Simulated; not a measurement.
# MgAlF5RbO2Yb, a composed functional: a self-consistent calculation at fixed positions

Program: an electronic-structure code (development build), plane waves with its own PAW datasets. The cell is a stack of two films. It was generated, and needn't be a real material.

## Input

Lengths are in Å, energies in eV and positions fractional. Keys for the starting density, mixing and convergence are left out.

```yaml
crystal:
  lattice:
    - [3.560222, -0.000602, -0.008147]
    - [1.780775, -3.984492, -0.015147]
    - [-0.027291, 0.033474, 11.991668]
  atoms:
    - { symbol: Mg, position: [0.365187, 0.233289, 0.196048] }
    - { symbol: Al, position: [0.654192, 0.644167, 0.45063] }
    - { symbol: F, position: [0.258516, 0.531496, 0.056037] }
    - { symbol: F, position: [0.537855, 0.917516, 0.32232] }
    - { symbol: F, position: [0.152142, 0.635245, 0.440701] }
    - { symbol: F, position: [0.782609, 0.445413, 0.302695] }
    - { symbol: F, position: [0.977195, 0.055062, 0.083932] }
    - { symbol: Rb, position: [0.307803, 0.219781, 0.607623] }
    - { symbol: O, position: [0.303157, 0.22696, 0.884054] }
    - { symbol: O, position: [0.978423, 0.881938, 0.754773] }
    - { symbol: Yb, position: [0.642026, 0.546356, 0.815171] }
kpoints:
  mp_grid: { grid: [6, 5, 2], shift: [0.0, 0.5, 0.0] }
magnetization:
  spin_polarized: true
scf:
  occupations: { method: fermi_dirac }
hamiltonian:
  pseudopotentials: { kind: paw }
  xc:
    exchange: { pbe: { weight: 1.0, kappa: 0.475, mu: 0.2513 } }
    correlation: lda
basis:
  ecutwfc: 420
```

## Result

- Free energy: -24945.2847 eV per cell, -2267.7532 eV per atom (its zero depends on the PAW datasets)
- Energy extrapolated to zero smearing: -24945.1938 eV per cell
- Valence electrons: 93
- k-points at the start of the run: 32
- Spin: collinear
- Total spin moment of the cell: about 3.0 μB

Electrons near each atom are the smooth valence density's integral over a sphere (radii in Å: Mg 1.40, Al 1.40, F 0.96, Rb 1.40, O 0.95, Yb 1.40). The spheres may overlap, only waves up to 11 Å⁻¹ are summed, and the values aren't ionic charges. The spin moments are the program's own, from other spheres that don't overlap.

| Atom | Electrons | Spin moment, μB |
|---|---|---|
| Mg 1 | 8.95 | 0.00 |
| Al 2 | 3.42 | 0.06 |
| F 3 | 6.55 | 0.37 |
| F 4 | 6.79 | 0.01 |
| F 5 | 6.84 | 0.05 |
| F 6 | 6.76 | 0.01 |
| F 7 | 6.57 | 0.28 |
| Rb 8 | 7.59 | 0.05 |
| O 9 | 5.42 | 0.78 |
| O 10 | 5.57 | 0.27 |
| Yb 11 | 21.91 | 0.60 |

Long-wave Fourier components of the smooth valence density, as its integral over the cell times exp(-iG·r), in electrons:

| h k l | d, Å | Re | Im |
|---|---|---|---|
| 0 0 1 | 11.991 | 8.86 | 5.38 |
| 0 0 2 | 5.996 | -19.4 | 13.8 |
| 0 0 3 | 3.997 | -14.3 | -11.4 |
| 0 1 0 | 3.984 | -16.7 | -3.89 |
| 0 1 -1 | 3.787 | 3.40 | 4.25 |
| 0 1 1 | 3.775 | -10.6 | -16.8 |
| 0 1 -2 | 3.327 | 17.1 | 16.4 |
| 0 1 2 | 3.310 | -9.50 | -14.9 |
| 1 1 0 | 3.251 | -2.10 | -4.22 |
| 1 0 0 | 3.250 | -10.0 | -2.20 |
| 1 1 -1 | 3.143 | -2.04 | -11.6 |
| 1 0 -1 | 3.138 | 7.21 | 2.72 |
| 1 0 1 | 3.135 | -10.5 | -2.15 |
| 1 1 1 | 3.132 | 17.7 | 6.49 |

This state isn't known to be the ground state.
